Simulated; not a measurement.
# Hg4Cd4Br4Se4, revPBE: a self-consistent calculation at fixed positions

Program: an electronic-structure code (development build), plane waves with its own PAW datasets. The cell is a known structure type with other elements put in, then strained and with its atoms displaced. It was generated, and needn't be a real material.

## Input

Lengths are in Å, energies in eV and positions fractional. Keys for the starting density, mixing and convergence are left out.

```yaml
crystal:
  lattice:
    - [8.872808, 0.091008, -0.01046]
    - [4.343585, -9.160631, -0.072556]
    - [0.005355, -0.033799, -4.610337]
  atoms:
    - { symbol: Hg, position: [0.741642, 0.997671, 0.496483] }
    - { symbol: Hg, position: [0.258818, 0.006762, 0.485788] }
    - { symbol: Hg, position: [0.853568, 0.289298, 0.506619] }
    - { symbol: Hg, position: [0.152514, 0.693902, 0.486872] }
    - { symbol: Cd, position: [0.573812, 0.272418, 0.00724] }
    - { symbol: Cd, position: [0.428693, 0.72273, 0.008296] }
    - { symbol: Cd, position: [0.846583, 0.717849, 0.998871] }
    - { symbol: Cd, position: [0.153487, 0.272278, 0.99802] }
    - { symbol: Br, position: [0.74967, 0.497814, 0.993406] }
    - { symbol: Br, position: [0.235022, 0.514654, 0.99382] }
    - { symbol: Br, position: [0.496253, 0.997146, 0.999713] }
    - { symbol: Br, position: [0.994671, 0.99938, 0.005385] }
    - { symbol: Se, position: [0.609203, 0.25739, 0.511656] }
    - { symbol: Se, position: [0.395448, 0.741213, 0.503331] }
    - { symbol: Se, position: [0.859387, 0.74295, 0.505033] }
    - { symbol: Se, position: [0.133642, 0.260904, 0.501218] }
kpoints:
  mp_grid: { grid: [3, 2, 4], shift: [0.0, 0.5, 0.5] }
magnetization:
  spin_polarized: false
scf:
  occupations: { method: fermi_dirac }
  lower_state_search: "off"
hamiltonian:
  pseudopotentials: { kind: paw }
  xc: revpbe
basis:
  ecutwfc: 420
```

## Result

- Free energy: -121375.0326 eV per cell, -7585.9395 eV per atom (its zero depends on the PAW datasets)
- Energy extrapolated to zero smearing: -121374.9246 eV per cell
- Valence electrons: 252
- k-points at the start of the run: 12
- Spin: not polarised

Electrons near each atom are the smooth valence density's integral over a sphere (radii in Å: Hg 1.40, Cd 1.40, Br 1.40, Se 1.40). The spheres may overlap, only waves up to 11 Å⁻¹ are summed, and the values aren't ionic charges.

| Atom | Electrons |
|---|---|
| Hg 1 | 18.78 |
| Hg 2 | 18.77 |
| Hg 3 | 18.80 |
| Hg 4 | 18.77 |
| Cd 5 | 19.05 |
| Cd 6 | 19.04 |
| Cd 7 | 19.04 |
| Cd 8 | 19.06 |
| Br 9 | 6.14 |
| Br 10 | 6.13 |
| Br 11 | 6.08 |
| Br 12 | 6.05 |
| Se 13 | 15.67 |
| Se 14 | 15.58 |
| Se 15 | 15.62 |
| Se 16 | 15.67 |

Long-wave Fourier components of the smooth valence density, as its integral over the cell times exp(-iG·r), in electrons:

| h k l | d, Å | Re | Im |
|---|---|---|---|
| 0 1 0 | 9.204 | 11.0 | -0.74 |
| 1 0 0 | 8.056 | 4.28 | 0.69 |
| 1 1 0 | 7.929 | 2.77 | -0.55 |
| 1 -1 0 | 5.095 | -15.2 | 2.73 |
| 1 2 0 | 4.999 | -15.6 | -2.73 |
| 0 0 1 | 4.610 | -31.8 | -1.73 |
| 0 2 0 | 4.602 | -90.7 | -6.71 |
| 2 1 0 | 4.436 | -89.4 | 1.14 |
| 0 1 1 | 4.146 | -26.8 | -0.79 |
| 0 1 -1 | 4.098 | -31.2 | 2.80 |
| 2 0 0 | 4.028 | -29.0 | -0.57 |
| 1 0 -1 | 4.008 | -19.5 | -0.64 |
| 1 1 1 | 4.000 | -22.5 | -2.10 |
| 1 0 1 | 3.994 | -25.7 | 0.48 |

This state isn't known to be the ground state.
